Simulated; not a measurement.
# Ag2BIn, a composed functional: a self-consistent calculation at fixed positions

Program: an electronic-structure code (development build), plane waves with its own PAW datasets. The cell is a known structure type with other elements put in, then strained and with its atoms displaced. It was generated, and needn't be a real material.

## Input

Lengths are in Å, energies in eV and positions fractional. Keys for the starting density, mixing and convergence are left out.

```yaml
crystal:
  lattice:
    - [0.034258, 3.268108, 3.129073]
    - [3.195104, -0.033349, 3.196681]
    - [3.196486, 3.337097, -0.034731]
  atoms:
    - { symbol: Ag, position: [0.273965, 0.290225, 0.216259] }
    - { symbol: Ag, position: [0.724065, 0.736244, 0.798239] }
    - { symbol: B, position: [0.014056, 0.951439, 0.047351] }
    - { symbol: In, position: [0.472261, 0.553238, 0.494208] }
kpoints:
  mp_grid: { grid: [5, 5, 5], shift: [0.0, 0.5, 0.0] }
magnetization:
  spin_polarized: false
scf:
  occupations: { method: fermi_dirac }
  lower_state_search: "off"
hamiltonian:
  pseudopotentials: { kind: paw }
  xc:
    exchange: { pbe: { weight: 1.0, kappa: 1.028, mu: 0.1197 } }
    correlation: lyp
basis:
  ecutwfc: 420
```

## Result

- Free energy: -20674.9955 eV per cell, -5168.7489 eV per atom (its zero depends on the PAW datasets)
- Energy extrapolated to zero smearing: -20674.9697 eV per cell
- Valence electrons: 54
- k-points at the start of the run: 63
- Spin: not polarised

Electrons near each atom are the smooth valence density's integral over a sphere (radii in Å: Ag 1.40, B 1.15, In 1.40). The spheres may overlap, only waves up to 11 Å⁻¹ are summed, and the values aren't ionic charges.

| Atom | Electrons |
|---|---|
| Ag 1 | 18.15 |
| Ag 2 | 18.15 |
| B 3 | 2.20 |
| In 4 | 11.61 |

Long-wave Fourier components of the smooth valence density, as its integral over the cell times exp(-iG·r), in electrons:

| h k l | d, Å | Re | Im |
|---|---|---|---|
| 0 0 1 | 3.761 | 0.13 | -1.17 |
| 0 1 0 | 3.761 | -11.6 | 3.84 |
| 1 1 1 | 3.710 | -5.09 | 0.70 |
| 1 0 0 | 3.658 | -11.4 | -1.69 |
| 1 0 1 | 3.318 | -17.4 | 2.22 |
| 1 1 0 | 3.179 | -15.6 | 0.94 |
| 0 1 1 | 3.178 | -17.0 | 1.03 |
| 0 1 -1 | 2.333 | 24.2 | -2.43 |
| 1 1 2 | 2.308 | 25.6 | -4.00 |
| 1 -1 0 | 2.282 | 25.1 | 4.30 |
| 2 1 1 | 2.260 | 24.9 | -2.01 |
| 1 2 1 | 2.260 | 24.0 | -6.21 |
| 1 0 -1 | 2.236 | 23.5 | 1.78 |
| 1 0 2 | 2.007 | -10.1 | -0.91 |

This state isn't known to be the ground state.
